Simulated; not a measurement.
# F8Pd2, PBE: a self-consistent calculation at fixed positions

Program: an electronic-structure code (development build), plane waves with its own PAW datasets. The cell matches entry 4343804 of the Crystallography Open Database, at 0.975 times its volume per atom.

## Input

Lengths are in Å, energies in eV and positions fractional. Keys for the starting density, mixing and convergence are left out.

```yaml
crystal:
  lattice:
    - [0.0, 4.581063, 2.889441]
    - [0.0, -4.581063, 2.889441]
    - [4.630146, 0.0, -2.889441]
  atoms:
    - { symbol: F, position: [0.289, 0.025, 0.314] }
    - { symbol: F, position: [0.711, 0.975, 0.686] }
    - { symbol: F, position: [0.725, 0.961, 0.186] }
    - { symbol: F, position: [0.775, 0.539, 0.814] }
    - { symbol: F, position: [0.788, 0.506, 0.316] }
    - { symbol: F, position: [0.19, 0.472, 0.684] }
    - { symbol: F, position: [0.222, 0.44, 0.184] }
    - { symbol: F, position: [0.256, 0.038, 0.816] }
    - { symbol: Pd, position: [0.995, 0.995, 0.0] }
    - { symbol: Pd, position: [0.745, 0.245, 0.5] }
kpoints:
  mp_grid: { grid: [4, 4, 4], shift: [0.5, 0.5, 0.0] }
magnetization:
  spin_polarized: false
scf:
  occupations: { method: fermi_dirac }
  lower_state_search: "off"
hamiltonian:
  pseudopotentials: { kind: paw }
  xc: pbe
basis:
  ecutwfc: 420
```

## Result

- Free energy: -20401.5298 eV per cell, -2040.1530 eV per atom (its zero depends on the PAW datasets)
- Energy extrapolated to zero smearing: -20401.5185 eV per cell
- Valence electrons: 92
- k-points at the start of the run: 15
- Spin: not polarised

Electrons near each atom are the smooth valence density's integral over a sphere (radii in Å: F 0.96, Pd 1.40). The spheres may overlap, only waves up to 11 Å⁻¹ are summed, and the values aren't ionic charges.

| Atom | Electrons |
|---|---|
| F 1 | 6.72 |
| F 2 | 6.72 |
| F 3 | 6.72 |
| F 4 | 6.72 |
| F 5 | 6.60 |
| F 6 | 6.60 |
| F 7 | 6.60 |
| F 8 | 6.60 |
| Pd 9 | 17.95 |
| Pd 10 | 17.95 |

Long-wave Fourier components of the smooth valence density, as its integral over the cell times exp(-iG·r), in electrons:

| h k l | d, Å | Re | Im |
|---|---|---|---|
| 0 1 0 | 4.323 | 14.4 | -15.1 |
| 0 1 -1 | 4.323 | 15.1 | 14.4 |
| 1 0 0 | 4.323 | 15.1 | 14.4 |
| 1 0 -1 | 4.323 | 14.4 | -15.1 |
| 1 -1 1 | 3.256 | 26.5 | 0.00 |
| 1 -1 -1 | 3.256 | 26.5 | 0.00 |
| 0 1 1 | 2.610 | 8.87 | 10.2 |
| 0 1 -2 | 2.610 | 10.2 | -8.87 |
| 1 0 1 | 2.610 | 10.2 | -8.87 |
| 1 0 -2 | 2.610 | 8.87 | 10.2 |
| 1 -2 0 | 2.592 | 10.7 | -9.60 |
| 1 -2 1 | 2.592 | 9.60 | 10.7 |
| 2 -1 0 | 2.592 | 9.60 | -10.7 |
| 2 -1 -1 | 2.592 | 10.7 | 9.60 |

This state isn't known to be the ground state.
